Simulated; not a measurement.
# GdO, PBE with spin-orbit coupling: a self-consistent calculation at fixed positions

Program: an electronic-structure code (development build), plane waves with its own PAW datasets. The cell is strained, with displaced atoms. It was generated, and needn't be a real material.

## Input

Lengths are in Å, energies in eV and positions fractional. Keys for the starting density, mixing and convergence are left out.

```yaml
crystal:
  lattice:
    - [-0.032246, 2.678759, 2.698771]
    - [2.671337, -0.000337, 2.666863]
    - [2.668376, 2.643889, 0.002624]
  atoms:
    - { symbol: Gd, position: [0.986706, 0.025526, 0.973747], spin: 7, spin_axis: [0.71036, 0.70384, 0.0007] }
    - { symbol: O, position: [0.246289, 0.245892, 0.213853] }
kpoints:
  mp_grid: { grid: [6, 6, 6], shift: [0.0, 0.0, 0.0] }
magnetization:
  noncollinear: true
  spin_orbit: true
scf:
  occupations: { method: fermi_dirac }
hamiltonian:
  pseudopotentials: { kind: paw_fr }
  xc: pbe
basis:
  ecutwfc: 420
```

## Result

- Free energy: -9912.6944 eV per cell, -4956.3472 eV per atom (its zero depends on the PAW datasets)
- Energy extrapolated to zero smearing: -9912.6786 eV per cell
- Valence electrons: 24
- k-points at the start of the run: 216
- Spin: spinor wavefunctions
- Total spin moment of the cell: about (3.2, -4.2, 4.2) μB

Electrons near each atom are the smooth valence density's integral over a sphere (radii in Å: Gd 1.40, O 0.95). The spheres may overlap, only waves up to 11 Å⁻¹ are summed, and the values aren't ionic charges. The spin moments are the program's own, under a smooth weight round each atom that overlaps its neighbours', so an atom can show some of a neighbour's spin and they needn't add up to the total.

| Atom | Electrons | Spin moment (x, y, z), μB |
|---|---|---|
| Gd 1 | 15.84 | 2.89, -4.38, 3.78 |
| O 2 | 5.68 | 0.11, -0.07, 0.14 |

Long-wave Fourier components of the smooth valence density, as its integral over the cell times exp(-iG·r), in electrons:

| h k l | d, Å | Re | Im |
|---|---|---|---|
| 1 0 0 | 3.128 | 10.9 | -3.70 |
| 0 1 0 | 3.079 | 10.7 | -6.27 |
| 1 1 1 | 3.079 | 9.42 | 5.34 |
| 0 0 1 | 3.074 | 11.6 | -2.68 |
| 0 1 1 | 2.686 | 5.35 | -1.02 |
| 1 1 0 | 2.681 | 5.18 | -0.94 |
| 1 0 1 | 2.661 | 5.01 | 1.26 |
| 1 0 -1 | 1.908 | 8.84 | -1.06 |
| 1 -1 0 | 1.903 | 8.72 | 1.46 |
| 2 1 1 | 1.901 | 8.64 | 1.87 |
| 1 2 1 | 1.887 | 8.61 | 0.40 |
| 1 1 2 | 1.878 | 8.14 | 2.82 |
| 0 1 -1 | 1.877 | 8.33 | -2.45 |
| 1 -1 -1 | 1.631 | 4.91 | 2.39 |

This state isn't known to be the ground state.
